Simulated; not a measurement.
# Cu2As2, r2SCAN: a self-consistent calculation at fixed positions

Program: an electronic-structure code (development build), plane waves with its own PAW datasets. The cell is a known structure type with other elements put in, at an estimated volume. It was generated, and needn't be a real material.

## Input

Lengths are in Å, energies in eV and positions fractional. Keys for the starting density, mixing and convergence are left out.

```yaml
crystal:
  lattice:
    - [2.78507602, 2.78507602, 0.0]
    - [-2.78507602, 2.78507602, 0.0]
    - [0.0, 0.0, 5.57015203]
  atoms:
    - { symbol: Cu, position: [0.0, 0.0, 0.0], spin: 2.0 }
    - { symbol: Cu, position: [0.5, 0.5, 0.5], spin: 2.0 }
    - { symbol: As, position: [0.5, 0.0, 0.25] }
    - { symbol: As, position: [0.0, 0.5, 0.75] }
kpoints:
  mp_grid: { grid: [5, 5, 3], shift: [0.5, 0.5, 0.0] }
magnetization:
  spin_polarized: true
scf:
  occupations: { method: fermi_dirac }
hamiltonian:
  pseudopotentials: { kind: paw }
  xc: r2scan
basis:
  ecutwfc: 500
```

## Result

- Free energy: -22990.3166 eV per cell, -5747.5791 eV per atom (its zero depends on the PAW datasets)
- Energy extrapolated to zero smearing: -22990.2719 eV per cell
- Valence electrons: 68
- k-points at the start of the run: 12
- Spin: collinear, with every site's spin moment under 0.01 μB

Electrons near each atom are the smooth valence density's integral over a sphere (radii in Å: Cu 1.40, As 1.40). The spheres may overlap, only waves up to 11 Å⁻¹ are summed, and the values aren't ionic charges.

| Atom | Electrons |
|---|---|
| Cu 1 | 18.52 |
| Cu 2 | 18.52 |
| As 3 | 13.97 |
| As 4 | 13.97 |

Long-wave Fourier components of the smooth valence density, as its integral over the cell times exp(-iG·r), in electrons:

| h k l | d, Å | Re | Im |
|---|---|---|---|
| 1 0 1 | 3.216 | 29.9 | 20.9 |
| 1 0 -1 | 3.216 | 29.9 | -20.9 |
| 0 1 1 | 3.216 | 29.9 | -20.9 |
| 0 1 -1 | 3.216 | 29.9 | 20.9 |
| 1 -1 0 | 2.785 | 9.02 | 0.00 |
| 1 1 0 | 2.785 | 9.02 | 0.00 |
| 0 0 2 | 2.785 | 9.01 | 0.00 |
| 2 0 0 | 1.969 | 36.5 | 0.00 |
| 0 2 0 | 1.969 | 36.5 | 0.00 |
| 1 -1 2 | 1.969 | 36.5 | 0.00 |
| 1 -1 -2 | 1.969 | 36.5 | 0.00 |
| 1 1 2 | 1.969 | 36.5 | 0.00 |
| 1 1 -2 | 1.969 | 36.5 | 0.00 |
| 1 -2 1 | 1.679 | 19.4 | 11.7 |

This state isn't known to be the ground state.
